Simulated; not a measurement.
# Pr2Cu2Sn2, PBE +U: a self-consistent calculation at fixed positions

Program: an electronic-structure code (development build), plane waves with its own PAW datasets. The cell is a known structure type with other elements put in, then strained and with its atoms displaced. It was generated, and needn't be a real material.

## Input

Lengths are in Å, energies in eV and positions fractional. Keys for the starting density, mixing and convergence are left out.

```yaml
crystal:
  lattice:
    - [2.242572, 4.029061, -0.029491]
    - [-2.371789, 4.103665, -0.007594]
    - [-0.034294, -0.033533, 7.064844]
  atoms:
    - { symbol: Pr, position: [0.06319, 0.005681, 0.002655], spin: 2.0 }
    - { symbol: Pr, position: [0.038382, 0.985049, 0.453397], spin: 2.0 }
    - { symbol: Cu, position: [0.365212, 0.280059, 0.669411], spin: 1.0 }
    - { symbol: Cu, position: [0.644212, 0.636055, 0.274217], spin: 1.0 }
    - { symbol: Sn, position: [0.338061, 0.357653, 0.276164] }
    - { symbol: Sn, position: [0.721748, 0.659095, 0.789632] }
kpoints:
  mp_grid: { grid: [5, 5, 3], shift: [0.0, 0.5, 0.5] }
magnetization:
  spin_polarized: true
scf:
  occupations: { method: gaussian, width: 0.1348 }
hamiltonian:
  pseudopotentials: { kind: paw }
  xc: pbe
  hubbard:
    projectors: all-electron-ortho-atomic
    sites:
      - { species: Cu, l: d, u_eff: 6.8 }
      - { species: Pr, l: f, u_eff: 3.29 }
basis:
  ecutwfc: 420
```

## Result

- Free energy: -39166.7917 eV per cell, -6527.7986 eV per atom (its zero depends on the PAW datasets)
- Energy extrapolated to zero smearing: -39166.7825 eV per cell
- Valence electrons: 92
- k-points at the start of the run: 38
- Spin: collinear
- Total spin moment of the cell: about 4.2 μB

Electrons near each atom are the smooth valence density's integral over a sphere (radii in Å: Pr 1.40, Cu 1.40, Sn 1.40). The spheres may overlap, only waves up to 11 Å⁻¹ are summed, and the values aren't ionic charges. The spin moments are the program's own, from other spheres that don't overlap.

| Atom | Electrons | Spin moment, μB |
|---|---|---|
| Pr 1 | 10.47 | 2.03 |
| Pr 2 | 10.57 | 1.97 |
| Cu 3 | 18.52 | -0.01 |
| Cu 4 | 18.73 | 0.00 |
| Sn 5 | 12.59 | -0.01 |
| Sn 6 | 12.39 | -0.02 |

Long-wave Fourier components of the smooth valence density, as its integral over the cell times exp(-iG·r), in electrons:

| h k l | d, Å | Re | Im |
|---|---|---|---|
| 0 0 1 | 7.064 | -10.0 | -5.55 |
| 0 1 0 | 4.068 | -9.94 | -2.65 |
| 1 1 0 | 4.065 | -8.99 | -4.94 |
| 1 0 0 | 3.958 | -13.2 | -2.90 |
| 1 1 -1 | 3.538 | 15.1 | 2.45 |
| 0 0 2 | 3.532 | -27.6 | 2.49 |
| 0 1 1 | 3.531 | 13.5 | 14.3 |
| 0 1 -1 | 3.519 | -7.56 | 1.60 |
| 1 1 1 | 3.509 | -7.92 | -19.6 |
| 1 0 -1 | 3.472 | 1.52 | 4.60 |
| 1 0 1 | 3.434 | 12.0 | 7.92 |
| 1 1 -2 | 2.679 | 8.22 | -2.98 |
| 0 1 2 | 2.672 | 10.3 | -4.09 |
| 0 1 -2 | 2.662 | 42.1 | -1.02 |

This state isn't known to be the ground state. An open f shell has many self-consistent states, and a run often ends in a higher one.
